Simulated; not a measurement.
# Rb2Pa2F12, r2SCAN: a self-consistent calculation at fixed positions

Program: an electronic-structure code (development build), plane waves with its own PAW datasets. The cell is strained, with displaced atoms. It was generated, and needn't be a real material.

## Input

Lengths are in Å, energies in eV and positions fractional. Keys for the starting density, mixing and convergence are left out.

```yaml
crystal:
  lattice:
    - [4.138511, 6.120648, -0.137334]
    - [3.947225, -5.992621, -0.036765]
    - [0.12678, 0.049016, -5.768449]
  atoms:
    - { symbol: Rb, position: [0.250636, 0.729944, 0.53999] }
    - { symbol: Rb, position: [0.743292, 0.255147, 0.452045] }
    - { symbol: Pa, position: [0.477318, 0.999575, 0.007275] }
    - { symbol: Pa, position: [0.015514, 0.514858, 0.021254] }
    - { symbol: F, position: [0.441279, 0.572483, 0.856824] }
    - { symbol: F, position: [0.060408, 0.922625, 0.878523] }
    - { symbol: F, position: [0.566016, 0.432712, 0.140184] }
    - { symbol: F, position: [0.928571, 0.066957, 0.09794] }
    - { symbol: F, position: [0.677778, 0.917222, 0.759683] }
    - { symbol: F, position: [0.829652, 0.576979, 0.744199] }
    - { symbol: F, position: [0.928519, 0.694421, 0.228012] }
    - { symbol: F, position: [0.554876, 0.803635, 0.248896] }
    - { symbol: F, position: [0.282284, 0.077856, 0.270184] }
    - { symbol: F, position: [0.199402, 0.429084, 0.254299] }
    - { symbol: F, position: [0.056311, 0.288479, 0.740434] }
    - { symbol: F, position: [0.427039, 0.185204, 0.771762] }
kpoints:
  mp_grid: { grid: [3, 3, 3], shift: [0.0, 0.0, 0.0] }
magnetization:
  spin_polarized: false
scf:
  occupations: { method: gaussian, width: 0.0222 }
  lower_state_search: "off"
hamiltonian:
  pseudopotentials: { kind: paw }
  xc: r2scan
basis:
  ecutwfc: 500
```

## Result

- Free energy: -43595.0271 eV per cell, -2724.6892 eV per atom (its zero depends on the PAW datasets)
- Energy extrapolated to zero smearing: -43595.0271 eV per cell
- Valence electrons: 128
- k-points at the start of the run: 14
- Spin: not polarised

Electrons near each atom are the smooth valence density's integral over a sphere (radii in Å: Rb 1.40, Pa 1.40, F 0.96). The spheres may overlap, only waves up to 11 Å⁻¹ are summed, and the values aren't ionic charges.

| Atom | Electrons |
|---|---|
| Rb 1 | 7.52 |
| Rb 2 | 7.49 |
| Pa 3 | 9.59 |
| Pa 4 | 9.58 |
| F 5 | 6.56 |
| F 6 | 6.55 |
| F 7 | 6.57 |
| F 8 | 6.54 |
| F 9 | 6.63 |
| F 10 | 6.65 |
| F 11 | 6.71 |
| F 12 | 6.66 |
| F 13 | 6.64 |
| F 14 | 6.66 |
| F 15 | 6.62 |
| F 16 | 6.71 |

Long-wave Fourier components of the smooth valence density, as the integral over the cell of the density times exp(-iG·r), in electrons:

| h k l | d, Å | Re | Im |
|---|---|---|---|
| 1 0 0 | 6.818 | 0.65 | -2.81 |
| 0 1 0 | 6.625 | -0.53 | 1.84 |
| 1 -1 0 | 6.054 | -9.54 | -0.58 |
| 0 0 1 | 5.764 | 24.1 | -0.99 |
| 1 0 1 | 4.503 | -2.23 | 0.61 |
| 0 1 1 | 4.407 | 3.56 | 3.78 |
| 1 0 -1 | 4.307 | 4.60 | -0.03 |
| 0 1 -1 | 4.292 | 1.68 | -0.27 |
| 1 -1 1 | 4.208 | 7.15 | -1.52 |
| 1 -1 -1 | 4.142 | 9.65 | -1.93 |
| 1 1 0 | 4.038 | -12.5 | -0.56 |
| 2 -1 0 | 3.656 | 0.71 | -2.11 |
| 1 -2 0 | 3.566 | 2.28 | 1.10 |
| 2 0 0 | 3.409 | 16.8 | 1.06 |

This state isn't known to be the ground state.
